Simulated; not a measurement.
# LiBiF6, PBEsol: a self-consistent calculation at fixed positions

Program: an electronic-structure code (development build), plane waves with its own PAW datasets. The cell matches entry 1527496 of the Crystallography Open Database, at 0.973 times its volume per atom.

## Input

Lengths are in Å, energies in eV and positions fractional. Keys for the starting density, mixing and convergence are left out.

```yaml
crystal:
  lattice:
    - [5.133193, 0.0, 0.0]
    - [-2.566596, 4.445478, 0.0]
    - [0.0, -2.963648, 4.620299]
  atoms:
    - { symbol: Li, position: [0.5, 0.0, 0.5] }
    - { symbol: Bi, position: [0.0, 0.0, 0.0] }
    - { symbol: F, position: [0.399, 0.214, 0.24] }
    - { symbol: F, position: [0.026, 0.425, 0.24] }
    - { symbol: F, position: [0.815, 0.841, 0.24] }
    - { symbol: F, position: [0.601, 0.786, 0.76] }
    - { symbol: F, position: [0.974, 0.575, 0.76] }
    - { symbol: F, position: [0.185, 0.159, 0.76] }
kpoints:
  mp_grid: { grid: [4, 5, 4], shift: [0.0, 0.0, 0.0] }
magnetization:
  spin_polarized: false
scf:
  occupations: { method: gaussian, width: 0.0219 }
  lower_state_search: "off"
hamiltonian:
  pseudopotentials: { kind: paw }
  xc: pbesol
basis:
  ecutwfc: 420
```

## Result

- Free energy: -17246.1651 eV per cell, -2155.7706 eV per atom (its zero depends on the PAW datasets)
- Energy extrapolated to zero smearing: -17246.1651 eV per cell
- Valence electrons: 60
- k-points at the start of the run: 42
- Spin: not polarised

Electrons near each atom are the smooth valence density's integral over a sphere (radii in Å: Li 1.40, Bi 1.40, F 0.96). The spheres may overlap, only waves up to 11 Å⁻¹ are summed, and the values aren't ionic charges.

| Atom | Electrons |
|---|---|
| Li 1 | 2.35 |
| Bi 2 | 14.43 |
| F 3 | 6.77 |
| F 4 | 6.77 |
| F 5 | 6.77 |
| F 6 | 6.77 |
| F 7 | 6.77 |
| F 8 | 6.77 |

Long-wave Fourier components of the smooth valence density, as its integral over the cell times exp(-iG·r), in electrons:

| h k l | d, Å | Re | Im |
|---|---|---|---|
| 0 0 1 | 4.620 | 11.0 | 0.00 |
| 1 -1 0 | 4.233 | 15.3 | 0.00 |
| 0 1 -1 | 4.233 | 15.3 | 0.00 |
| 1 0 0 | 4.233 | 15.3 | 0.00 |
| 0 1 0 | 3.742 | 9.75 | 0.00 |
| 1 -1 1 | 3.742 | 9.75 | 0.00 |
| 1 0 -1 | 3.742 | 9.75 | 0.00 |
| 0 1 -2 | 2.733 | 10.8 | 0.00 |
| 1 0 1 | 2.733 | 10.8 | 0.00 |
| 1 -1 -1 | 2.733 | 10.8 | 0.00 |
| 1 1 -1 | 2.567 | -4.89 | 0.00 |
| 1 -2 1 | 2.567 | -4.89 | 0.00 |
| 2 -1 0 | 2.567 | -4.89 | 0.00 |
| 1 0 -2 | 2.352 | -1.37 | 0.00 |

This state isn't known to be the ground state.
